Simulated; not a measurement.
# F4Sn, PBE with spin-orbit coupling: a self-consistent calculation at fixed positions

Program: an electronic-structure code (development build), plane waves with its own PAW datasets. The cell is a known structure type with other elements put in, then strained and with its atoms displaced. It was generated, and needn't be a real material.

## Input

Lengths are in Å, energies in eV and positions fractional. Keys for the starting density, mixing and convergence are left out.

```yaml
crystal:
  lattice:
    - [-2.952626, 2.88202, 2.9687]
    - [2.876401, -2.878196, 2.888652]
    - [2.985102, 2.910673, -2.964876]
  atoms:
    - { symbol: F, position: [0.339789, 0.331685, 0.353276] }
    - { symbol: F, position: [0.645135, 0.007701, 0.984644] }
    - { symbol: F, position: [0.97745, 0.992864, 0.630885] }
    - { symbol: F, position: [0.009968, 0.644907, 0.996098] }
    - { symbol: Sn, position: [0.995353, 0.996549, 0.985206] }
kpoints:
  mp_grid: { grid: [5, 5, 4], shift: [0.5, 0.5, 0.5] }
magnetization:
  noncollinear: true
  spin_orbit: true
scf:
  occupations: { method: cold, width: 0.082 }
hamiltonian:
  pseudopotentials: { kind: paw_fr }
  xc: pbe
basis:
  ecutwfc: 420
```

## Result

- Free energy: -9258.7910 eV per cell, -1851.7582 eV per atom (its zero depends on the PAW datasets)
- Energy extrapolated to zero smearing: -9258.7910 eV per cell
- Valence electrons: 42
- k-points at the start of the run: 50
- Spin: spinor wavefunctions, with every site's spin moment under 0.01 μB

Electrons near each atom are the smooth valence density's integral over a sphere (radii in Å: F 0.96, Sn 1.40). The spheres may overlap, only waves up to 11 Å⁻¹ are summed, and the values aren't ionic charges.

| Atom | Electrons |
|---|---|
| F 1 | 6.80 |
| F 2 | 6.78 |
| F 3 | 6.79 |
| F 4 | 6.78 |
| Sn 5 | 13.98 |

Long-wave Fourier components of the smooth valence density, as its integral over the cell times exp(-iG·r), in electrons:

| h k l | d, Å | Re | Im |
|---|---|---|---|
| 1 0 -1 | 4.197 | 15.4 | -0.48 |
| 0 0 1 | 4.143 | 14.2 | 1.26 |
| 1 0 0 | 4.121 | 15.0 | 0.44 |
| 0 1 -1 | 4.115 | 14.3 | -0.48 |
| 1 -1 0 | 4.097 | 13.9 | 0.42 |
| 0 1 0 | 4.089 | 15.3 | -0.31 |
| 1 -1 -1 | 2.930 | -5.19 | -0.04 |
| 1 1 -1 | 2.928 | -2.75 | -0.57 |
| 1 -1 1 | 2.896 | -7.00 | -0.15 |
| 1 0 -2 | 2.417 | 5.00 | 11.0 |
| 1 1 -2 | 2.411 | 5.64 | 13.2 |
| 2 0 -1 | 2.404 | 5.41 | -13.9 |
| 2 -1 -1 | 2.400 | 4.22 | -12.3 |
| 0 1 -2 | 2.392 | 4.51 | 9.83 |

This state isn't known to be the ground state.
